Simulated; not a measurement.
# Al2Ag2Te4, PBE: a self-consistent calculation at fixed positions

Program: an electronic-structure code (development build), plane waves with its own PAW datasets. The cell is strained, with displaced atoms. It was generated, and needn't be a real material.

## Input

Lengths are in Å, energies in eV and positions fractional. Keys for the starting density, mixing and convergence are left out.

```yaml
crystal:
  lattice:
    - [0.097611, 6.416205, 0.022543]
    - [6.215245, 0.097611, -0.036696]
    - [3.190903, 3.23573, -6.085846]
  atoms:
    - { symbol: Al, position: [0.506989, 0.491797, 0.992719] }
    - { symbol: Al, position: [0.268574, 0.777144, 0.494372] }
    - { symbol: Ag, position: [0.028491, 0.996099, 0.9871] }
    - { symbol: Ag, position: [0.741242, 0.25232, 0.480459] }
    - { symbol: Te, position: [0.348486, 0.369038, 0.756883] }
    - { symbol: Te, position: [0.617449, 0.134479, 0.225065] }
    - { symbol: Te, position: [0.882282, 0.896847, 0.733125] }
    - { symbol: Te, position: [0.131699, 0.615259, 0.268384] }
kpoints:
  mp_grid: { grid: [3, 3, 3], shift: [0.0, 0.0, 0.0] }
magnetization:
  spin_polarized: false
scf:
  occupations: { method: fermi_dirac }
  lower_state_search: "off"
hamiltonian:
  pseudopotentials: { kind: paw }
  xc: pbe
basis:
  ecutwfc: 420
```

## Result

- Free energy: -44178.0993 eV per cell, -5522.2624 eV per atom (its zero depends on the PAW datasets)
- Energy extrapolated to zero smearing: -44178.0986 eV per cell
- Valence electrons: 108
- k-points at the start of the run: 14
- Spin: not polarised

Electrons near each atom are the smooth valence density's integral over a sphere (radii in Å: Al 1.40, Ag 1.40, Te 1.40). The spheres may overlap, only waves up to 11 Å⁻¹ are summed, and the values aren't ionic charges.

| Atom | Electrons |
|---|---|
| Al 1 | 1.97 |
| Al 2 | 2.02 |
| Ag 3 | 18.18 |
| Ag 4 | 18.11 |
| Te 5 | 14.23 |
| Te 6 | 14.29 |
| Te 7 | 14.18 |
| Te 8 | 14.17 |

Long-wave Fourier components of the smooth valence density, as the integral over the cell of the density times exp(-iG·r), in electrons:

| h k l | d, Å | Re | Im |
|---|---|---|---|
| 0 0 1 | 6.078 | -0.24 | -0.53 |
| 1 0 0 | 5.690 | 14.9 | 9.27 |
| 1 0 1 | 5.656 | 15.0 | -12.3 |
| 0 1 1 | 5.559 | 14.5 | 15.3 |
| 0 1 0 | 5.506 | 15.3 | -17.4 |
| 1 1 1 | 4.533 | 0.18 | -3.74 |
| 1 -1 0 | 4.395 | -0.32 | -1.78 |
| 1 1 2 | 3.640 | 32.1 | -38.8 |
| 1 1 0 | 3.628 | 29.7 | 41.3 |
| 1 -1 -1 | 3.584 | 30.6 | -47.8 |
| 1 -1 1 | 3.539 | 25.8 | 42.9 |
| 1 0 -1 | 3.437 | 7.92 | -18.0 |
| 1 0 2 | 3.415 | 14.1 | 16.4 |
| 0 1 2 | 3.413 | 14.0 | -14.3 |

This state isn't known to be the ground state.
